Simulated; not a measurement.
# Ir4Lu4Si4, PBEsol with spin-orbit coupling: a self-consistent calculation at fixed positions

Program: an electronic-structure code (development build), plane waves with its own PAW datasets. The cell is a known structure type with other elements put in, at an estimated volume. It was generated, and needn't be a real material.

## Input

Lengths are in Å, energies in eV and positions fractional. Keys for the starting density, mixing and convergence are left out.

```yaml
crystal:
  lattice:
    - [6.761398, 0.0, 0.0]
    - [0.0, 4.158884, 0.0]
    - [0.0, 0.0, 7.378054]
  atoms:
    - { symbol: Ir, position: [0.1599, 0.25, 0.0624] }
    - { symbol: Ir, position: [0.3401, 0.75, 0.5624] }
    - { symbol: Ir, position: [0.6599, 0.25, 0.4376] }
    - { symbol: Ir, position: [0.8401, 0.75, 0.9376] }
    - { symbol: Lu, position: [0.0044, 0.25, 0.685] }
    - { symbol: Lu, position: [0.4956, 0.75, 0.185] }
    - { symbol: Lu, position: [0.5044, 0.25, 0.815] }
    - { symbol: Lu, position: [0.9956, 0.75, 0.315] }
    - { symbol: Si, position: [0.2627, 0.25, 0.3656] }
    - { symbol: Si, position: [0.2373, 0.75, 0.8656] }
    - { symbol: Si, position: [0.7627, 0.25, 0.1344] }
    - { symbol: Si, position: [0.7373, 0.75, 0.6344] }
kpoints:
  mp_grid: { grid: [3, 4, 3], shift: [0.5, 0.0, 0.0] }
magnetization:
  noncollinear: true
  spin_orbit: true
scf:
  occupations: { method: methfessel_paxton, width: 0.258 }
hamiltonian:
  pseudopotentials: { kind: paw_fr }
  xc: pbesol
basis:
  ecutwfc: 420
```

## Result

- Free energy: -108332.0860 eV per cell, -9027.6738 eV per atom (its zero depends on the PAW datasets)
- Energy extrapolated to zero smearing: -108332.0831 eV per cell
- Valence electrons: 184
- k-points at the start of the run: 12
- Spin: spinor wavefunctions, with every site's spin moment under 0.01 μB

Electrons near each atom are the smooth valence density's integral over a sphere (radii in Å: Ir 1.40, Lu 1.40, Si 1.40). The spheres may overlap, only waves up to 11 Å⁻¹ are summed, and the values aren't ionic charges.

| Atom | Electrons |
|---|---|
| Ir 1 | 16.07 |
| Ir 2 | 16.07 |
| Ir 3 | 16.07 |
| Ir 4 | 16.07 |
| Lu 5 | 23.05 |
| Lu 6 | 23.05 |
| Lu 7 | 23.05 |
| Lu 8 | 23.05 |
| Si 9 | 3.74 |
| Si 10 | 3.74 |
| Si 11 | 3.74 |
| Si 12 | 3.74 |

Long-wave Fourier components of the smooth valence density, as its integral over the cell times exp(-iG·r), in electrons:

| h k l | d, Å | Re | Im |
|---|---|---|---|
| 1 0 1 | 4.985 | -5.90 | 0.00 |
| 1 0 -1 | 4.985 | -5.90 | 0.00 |
| 0 0 2 | 3.689 | -19.9 | 0.00 |
| 0 1 1 | 3.623 | 46.8 | 0.00 |
| 0 1 -1 | 3.623 | -46.8 | 0.00 |
| 2 0 0 | 3.381 | 48.5 | 0.00 |
| 1 0 2 | 3.238 | -21.8 | 0.00 |
| 1 0 -2 | 3.238 | 21.8 | 0.00 |
| 1 1 1 | 3.193 | -28.9 | 0.00 |
| 1 1 -1 | 3.193 | -28.9 | 0.00 |
| 1 -1 1 | 3.193 | 28.9 | 0.00 |
| 1 -1 -1 | 3.193 | 28.9 | 0.00 |
| 2 0 1 | 3.073 | -10.1 | 0.00 |
| 2 0 -1 | 3.073 | 10.1 | 0.00 |

This state isn't known to be the ground state.
